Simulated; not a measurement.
# Ag6Ge6Rb, a composed functional: a self-consistent calculation at fixed positions

Program: an electronic-structure code (development build), plane waves with its own PAW datasets. The cell is a known structure type with other elements put in, at an estimated volume. It was generated, and needn't be a real material.

## Input

Lengths are in Å, energies in eV and positions fractional. Keys for the starting density, mixing and convergence are left out.

```yaml
crystal:
  lattice:
    - [2.808705, 4.864816, 0.0]
    - [-2.808705, 4.864816, 0.0]
    - [0.0, 0.0, 8.853264]
  atoms:
    - { symbol: Ag, position: [0.5, 0.5, 0.252] }
    - { symbol: Ag, position: [0.5, 0.0, 0.252] }
    - { symbol: Ag, position: [0.0, 0.5, 0.252] }
    - { symbol: Ag, position: [0.0, 0.5, 0.748] }
    - { symbol: Ag, position: [0.5, 0.0, 0.748] }
    - { symbol: Ag, position: [0.5, 0.5, 0.748] }
    - { symbol: Ge, position: [0.3333, 0.3334, 0.5] }
    - { symbol: Ge, position: [0.6666, 0.6667, 0.5] }
    - { symbol: Rb, position: [0.0, 0.0, 0.5] }
    - { symbol: Ge, position: [0.0, 0.0, 0.163] }
    - { symbol: Ge, position: [0.0, 0.0, 0.837] }
    - { symbol: Ge, position: [0.3333, 0.3334, 0.0] }
    - { symbol: Ge, position: [0.6666, 0.6667, 0.0] }
kpoints:
  mp_grid: { grid: [4, 4, 2], shift: [0.0, 0.0, 0.5] }
magnetization:
  spin_polarized: false
scf:
  occupations: { method: fermi_dirac, width: 0.0595 }
  lower_state_search: "off"
hamiltonian:
  pseudopotentials: { kind: paw }
  xc: { exchange: rpw86, correlation: none }
basis:
  ecutwfc: 420
```

## Result

- Free energy: -74359.2550 eV per cell, -5719.9427 eV per atom (its zero depends on the PAW datasets)
- Energy extrapolated to zero smearing: -74359.2166 eV per cell
- Valence electrons: 207
- k-points at the start of the run: 7
- Spin: not polarised

Electrons near each atom are the smooth valence density's integral over a sphere (radii in Å: Ag 1.40, Ge 1.40, Rb 1.40). The spheres may overlap, only waves up to 11 Å⁻¹ are summed, and the values aren't ionic charges.

| Atom | Electrons |
|---|---|
| Ag 1 | 18.21 |
| Ag 2 | 18.21 |
| Ag 3 | 18.21 |
| Ag 4 | 18.21 |
| Ag 5 | 18.21 |
| Ag 6 | 18.21 |
| Ge 7 | 12.95 |
| Ge 8 | 12.95 |
| Rb 9 | 7.63 |
| Ge 10 | 12.74 |
| Ge 11 | 12.74 |
| Ge 12 | 12.81 |
| Ge 13 | 12.81 |

Long-wave Fourier components of the smooth valence density, as its integral over the cell times exp(-iG·r), in electrons:

| h k l | d, Å | Re | Im |
|---|---|---|---|
| 0 0 1 | 8.853 | 4.37 | 0.00 |
| 0 1 0 | 4.865 | -25.6 | 0.01 |
| 1 0 0 | 4.865 | -25.6 | -0.01 |
| 1 1 0 | 4.865 | -25.6 | 0.00 |
| 0 0 2 | 4.427 | -51.6 | 0.00 |
| 0 1 1 | 4.263 | 6.38 | 0.00 |
| 0 1 -1 | 4.263 | 6.38 | 0.00 |
| 1 0 1 | 4.263 | 6.38 | 0.00 |
| 1 0 -1 | 4.263 | 6.38 | 0.00 |
| 1 1 1 | 4.263 | 6.38 | 0.00 |
| 1 1 -1 | 4.263 | 6.38 | 0.00 |
| 0 1 2 | 3.274 | 1.74 | 0.01 |
| 0 1 -2 | 3.274 | 1.74 | 0.01 |
| 1 0 2 | 3.274 | 1.74 | -0.01 |

This state isn't known to be the ground state.
